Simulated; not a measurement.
# Li8K4, r2SCAN: a self-consistent calculation at fixed positions

Program: an electronic-structure code (development build), plane waves with its own PAW datasets. The cell is disordered. It was generated, and needn't be a real material.

## Input

Lengths are in Å, energies in eV and positions fractional. Keys for the starting density, mixing and convergence are left out.

```yaml
crystal:
  lattice:
    - [6.869697, -1.162193, -0.80205]
    - [-0.478999, 6.352303, 0.193869]
    - [-0.736637, 0.648629, 6.335112]
  atoms:
    - { symbol: Li, position: [0.21769, 0.190968, 0.503811] }
    - { symbol: Li, position: [0.63358, 0.890423, 0.693781] }
    - { symbol: Li, position: [0.536957, 0.701094, 0.023545] }
    - { symbol: Li, position: [0.33597, 0.388966, 0.18475] }
    - { symbol: K, position: [0.93279, 0.646547, 0.067586] }
    - { symbol: K, position: [0.382391, 0.946486, 0.257073] }
    - { symbol: K, position: [0.187684, 0.742706, 0.683465] }
    - { symbol: K, position: [0.8161, 0.27231, 0.451774] }
    - { symbol: Li, position: [0.04727, 0.308926, 0.886284] }
    - { symbol: Li, position: [0.784786, 0.769701, 0.428466] }
    - { symbol: Li, position: [0.777229, 0.060042, 0.043295] }
    - { symbol: Li, position: [0.461831, 0.54484, 0.535515] }
kpoints:
  mp_grid: { grid: [3, 3, 3], shift: [0.5, 0.0, 0.5] }
magnetization:
  spin_polarized: false
scf:
  occupations: { method: fermi_dirac }
  lower_state_search: "off"
hamiltonian:
  pseudopotentials: { kind: paw }
  xc: r2scan
basis:
  ecutwfc: 500
```

## Result

- Free energy: -7802.9695 eV per cell, -650.2475 eV per atom (its zero depends on the PAW datasets)
- Energy extrapolated to zero smearing: -7802.8709 eV per cell
- Valence electrons: 60
- k-points at the start of the run: 14
- Spin: not polarised

Electrons near each atom are the smooth valence density's integral over a sphere (radii in Å: Li 1.40, K 1.40). The spheres may overlap, only waves up to 11 Å⁻¹ are summed, and the values aren't ionic charges.

| Atom | Electrons |
|---|---|
| Li 1 | 2.57 |
| Li 2 | 2.74 |
| Li 3 | 2.72 |
| Li 4 | 2.69 |
| K 5 | 7.92 |
| K 6 | 7.94 |
| K 7 | 7.94 |
| K 8 | 7.92 |
| Li 9 | 2.58 |
| Li 10 | 2.69 |
| Li 11 | 2.64 |
| Li 12 | 2.68 |

Long-wave Fourier components of the smooth valence density, as its integral over the cell times exp(-iG·r), in electrons:

| h k l | d, Å | Re | Im |
|---|---|---|---|
| 1 0 0 | 6.642 | 3.10 | -0.56 |
| 0 0 1 | 6.197 | -3.97 | -5.77 |
| 0 1 0 | 6.161 | 0.62 | 8.45 |
| 1 0 -1 | 5.119 | 0.46 | -3.68 |
| 1 -1 0 | 5.103 | -11.4 | 0.74 |
| 0 1 1 | 4.569 | -6.28 | 3.51 |
| 1 -1 -1 | 4.499 | 7.54 | -1.90 |
| 0 1 -1 | 4.193 | 1.50 | 8.82 |
| 1 0 1 | 4.108 | 5.80 | 4.99 |
| 1 1 0 | 4.096 | -1.70 | -3.14 |
| 1 -1 1 | 3.547 | -1.91 | -1.42 |
| 1 1 -1 | 3.544 | -5.03 | -2.20 |
| 2 0 0 | 3.321 | -4.68 | 8.90 |
| 1 1 1 | 3.302 | -12.4 | 10.4 |

This state isn't known to be the ground state.
